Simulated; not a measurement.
# Se4HgIn2, r2SCAN: a self-consistent calculation at fixed positions

Program: an electronic-structure code (development build), plane waves with its own PAW datasets. The cell is strained, with displaced atoms. It was generated, and needn't be a real material.

## Input

Lengths are in Å, energies in eV and positions fractional. Keys for the starting density, mixing and convergence are left out.

```yaml
crystal:
  lattice:
    - [-0.018491, 5.82122, -0.020477]
    - [5.795203, -0.018491, 9.8e-05]
    - [2.888256, 2.922325, -5.95282]
  atoms:
    - { symbol: Se, position: [0.37895, 0.38608, 0.746744] }
    - { symbol: Se, position: [0.585832, 0.102068, 0.224626] }
    - { symbol: Se, position: [0.901142, 0.790131, 0.780575] }
    - { symbol: Se, position: [0.141708, 0.605562, 0.278813] }
    - { symbol: Hg, position: [0.014777, 0.025943, 0.999587] }
    - { symbol: In, position: [0.750331, 0.254259, 0.529498] }
    - { symbol: In, position: [0.444139, 0.516324, 0.052843] }
kpoints:
  mp_grid: { grid: [4, 4, 3], shift: [0.5, 0.5, 0.5] }
magnetization:
  spin_polarized: false
scf:
  occupations: { method: fermi_dirac }
  lower_state_search: "off"
hamiltonian:
  pseudopotentials: { kind: paw }
  xc: r2scan
basis:
  ecutwfc: 500
```

## Result

- Free energy: -46965.1367 eV per cell, -6709.3052 eV per atom (its zero depends on the PAW datasets)
- Energy extrapolated to zero smearing: -46965.1366 eV per cell
- Valence electrons: 110
- k-points at the start of the run: 24
- Spin: not polarised

Electrons near each atom are the smooth valence density's integral over a sphere (radii in Å: Se 1.40, Hg 1.40, In 1.40). The spheres may overlap, only waves up to 11 Å⁻¹ are summed, and the values aren't ionic charges.

| Atom | Electrons |
|---|---|
| Se 1 | 15.17 |
| Se 2 | 15.04 |
| Se 3 | 14.95 |
| Se 4 | 15.46 |
| Hg 5 | 18.68 |
| In 6 | 11.39 |
| In 7 | 11.89 |

Long-wave Fourier components of the smooth valence density, as the integral over the cell of the density times exp(-iG·r), in electrons:

| h k l | d, Å | Re | Im |
|---|---|---|---|
| 0 0 1 | 5.942 | 19.2 | -1.35 |
| 1 0 1 | 5.242 | 1.33 | -2.77 |
| 1 0 0 | 5.213 | 4.98 | 0.13 |
| 0 1 0 | 5.209 | -0.85 | -7.45 |
| 0 1 1 | 5.209 | 9.99 | 4.39 |
| 1 -1 0 | 4.120 | 11.6 | -1.16 |
| 1 1 1 | 4.094 | 13.1 | 0.65 |
| 1 -1 1 | 3.394 | 40.1 | 41.9 |
| 1 1 2 | 3.379 | 31.3 | -53.3 |
| 1 -1 -1 | 3.378 | 20.9 | -37.1 |
| 1 1 0 | 3.364 | 21.6 | 43.4 |
| 1 0 2 | 3.286 | 13.0 | 22.7 |
| 0 1 -1 | 3.271 | 11.0 | 9.71 |
| 0 1 2 | 3.271 | 0.93 | -11.3 |

This state isn't known to be the ground state.
